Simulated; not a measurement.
# Cr2Li2Be2, PBE: a self-consistent calculation at fixed positions

Program: an electronic-structure code (development build), plane waves with its own PAW datasets. The cell is disordered. It was generated, and needn't be a real material.

## Input

Lengths are in Å, energies in eV and positions fractional. Keys for the starting density, mixing and convergence are left out.

```yaml
crystal:
  lattice:
    - [3.830216, -0.400463, -0.232196]
    - [-0.071536, 4.611692, 0.065088]
    - [-0.166902, -0.061931, 4.108186]
  atoms:
    - { symbol: Cr, position: [0.954463, 0.174185, 0.067274] }
    - { symbol: Cr, position: [0.345895, 0.939956, 0.739072] }
    - { symbol: Li, position: [0.034182, 0.461113, 0.570519] }
    - { symbol: Li, position: [0.771385, 0.652557, 0.008472] }
    - { symbol: Be, position: [0.806815, 0.875435, 0.476655] }
    - { symbol: Be, position: [0.496314, 0.251919, 0.341868] }
kpoints:
  mp_grid: { grid: [5, 4, 5], shift: [0.5, 0.5, 0.5] }
magnetization:
  spin_polarized: false
scf:
  occupations: { method: fermi_dirac }
  lower_state_search: "off"
hamiltonian:
  pseudopotentials: { kind: paw }
  xc: pbe
basis:
  ecutwfc: 420
```

## Result

- Free energy: -7344.5804 eV per cell, -1224.0967 eV per atom (its zero depends on the PAW datasets)
- Energy extrapolated to zero smearing: -7344.4837 eV per cell
- Valence electrons: 38
- k-points at the start of the run: 50
- Spin: not polarised

Electrons near each atom are the smooth valence density's integral over a sphere (radii in Å: Cr 1.40, Li 1.40, Be 1.31). The spheres may overlap, only waves up to 11 Å⁻¹ are summed, and the values aren't ionic charges.

| Atom | Electrons |
|---|---|
| Cr 1 | 13.48 |
| Cr 2 | 13.41 |
| Li 3 | 3.31 |
| Li 4 | 3.31 |
| Be 5 | 2.22 |
| Be 6 | 2.09 |

Long-wave Fourier components of the smooth valence density, as its integral over the cell times exp(-iG·r), in electrons:

| h k l | d, Å | Re | Im |
|---|---|---|---|
| 0 1 0 | 4.579 | 13.4 | -5.06 |
| 0 0 1 | 4.092 | 7.90 | 6.25 |
| 1 0 0 | 3.811 | 6.05 | -3.23 |
| 1 -1 0 | 3.120 | -5.78 | 3.19 |
| 0 1 -1 | 3.070 | 10.6 | -12.3 |
| 0 1 1 | 3.033 | -3.60 | 0.20 |
| 1 0 -1 | 2.939 | -1.86 | 12.3 |
| 1 1 0 | 2.770 | 0.51 | -14.9 |
| 1 0 1 | 2.660 | 14.9 | -2.79 |
| 1 -1 -1 | 2.574 | -3.10 | 14.2 |
| 1 -1 1 | 2.398 | 11.2 | -2.16 |
| 1 1 -1 | 2.384 | -0.23 | -0.96 |
| 0 2 0 | 2.289 | 1.91 | -1.60 |
| 1 1 1 | 2.213 | 9.85 | -9.55 |

This state isn't known to be the ground state.
